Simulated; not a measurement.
# U2Se4, r2SCAN: a self-consistent calculation at fixed positions

Program: an electronic-structure code (development build), plane waves with its own PAW datasets. The cell is a known structure type with other elements put in, at an estimated volume. It was generated, and needn't be a real material.

## Input

Lengths are in Å, energies in eV and positions fractional. Keys for the starting density, mixing and convergence are left out.

```yaml
crystal:
  lattice:
    - [3.587767, 0.0, 0.0]
    - [-1.793884, 3.107098, 0.0]
    - [0.0, 0.0, 13.071064]
  atoms:
    - { symbol: U, position: [0.0, 0.0, 0.25] }
    - { symbol: U, position: [0.0, 0.0, 0.75] }
    - { symbol: Se, position: [0.3333, 0.6667, 0.384] }
    - { symbol: Se, position: [0.6666, 0.3333, 0.884] }
    - { symbol: Se, position: [0.3333, 0.6667, 0.116] }
    - { symbol: Se, position: [0.6667, 0.3334, 0.616] }
kpoints:
  mp_grid: { grid: [6, 6, 2], shift: [0.0, 0.0, 0.0] }
magnetization:
  spin_polarized: false
scf:
  occupations: { method: fermi_dirac }
  lower_state_search: standard
hamiltonian:
  pseudopotentials: { kind: paw }
  xc: r2scan
basis:
  ecutwfc: 500
```

## Result

- Free energy: -50115.9455 eV per cell, -8352.6576 eV per atom (its zero depends on the PAW datasets)
- Energy extrapolated to zero smearing: -50115.7438 eV per cell
- Valence electrons: 92
- k-points at the start of the run: 26
- Spin: not polarised

Electrons near each atom are the smooth valence density's integral over a sphere (radii in Å: U 1.40, Se 1.40). The spheres may overlap, only waves up to 11 Å⁻¹ are summed, and the values aren't ionic charges.

| Atom | Electrons |
|---|---|
| U 1 | 11.05 |
| U 2 | 11.05 |
| Se 3 | 15.26 |
| Se 4 | 15.26 |
| Se 5 | 15.26 |
| Se 6 | 15.26 |

Long-wave Fourier components of the smooth valence density, as the integral over the cell of the density times exp(-iG·r), in electrons:

| h k l | d, Å | Re | Im |
|---|---|---|---|
| 0 0 2 | 6.535 | -15.8 | 0.00 |
| 0 0 4 | 3.268 | -32.4 | 0.00 |
| 1 -1 0 | 3.107 | -11.0 | -0.01 |
| 0 1 0 | 3.107 | -11.0 | 0.00 |
| 1 0 0 | 3.107 | -11.0 | 0.00 |
| 1 -1 1 | 3.023 | 25.3 | 0.01 |
| 1 -1 -1 | 3.023 | -25.3 | -0.01 |
| 0 1 1 | 3.023 | 25.3 | -0.01 |
| 0 1 -1 | 3.023 | -25.3 | 0.00 |
| 1 0 1 | 3.023 | -25.3 | -0.01 |
| 1 0 -1 | 3.023 | 25.3 | 0.00 |
| 1 -1 2 | 2.806 | -11.8 | 0.00 |
| 1 -1 -2 | 2.806 | -11.8 | 0.00 |
| 0 1 2 | 2.806 | -11.8 | 0.01 |

This state isn't known to be the ground state.
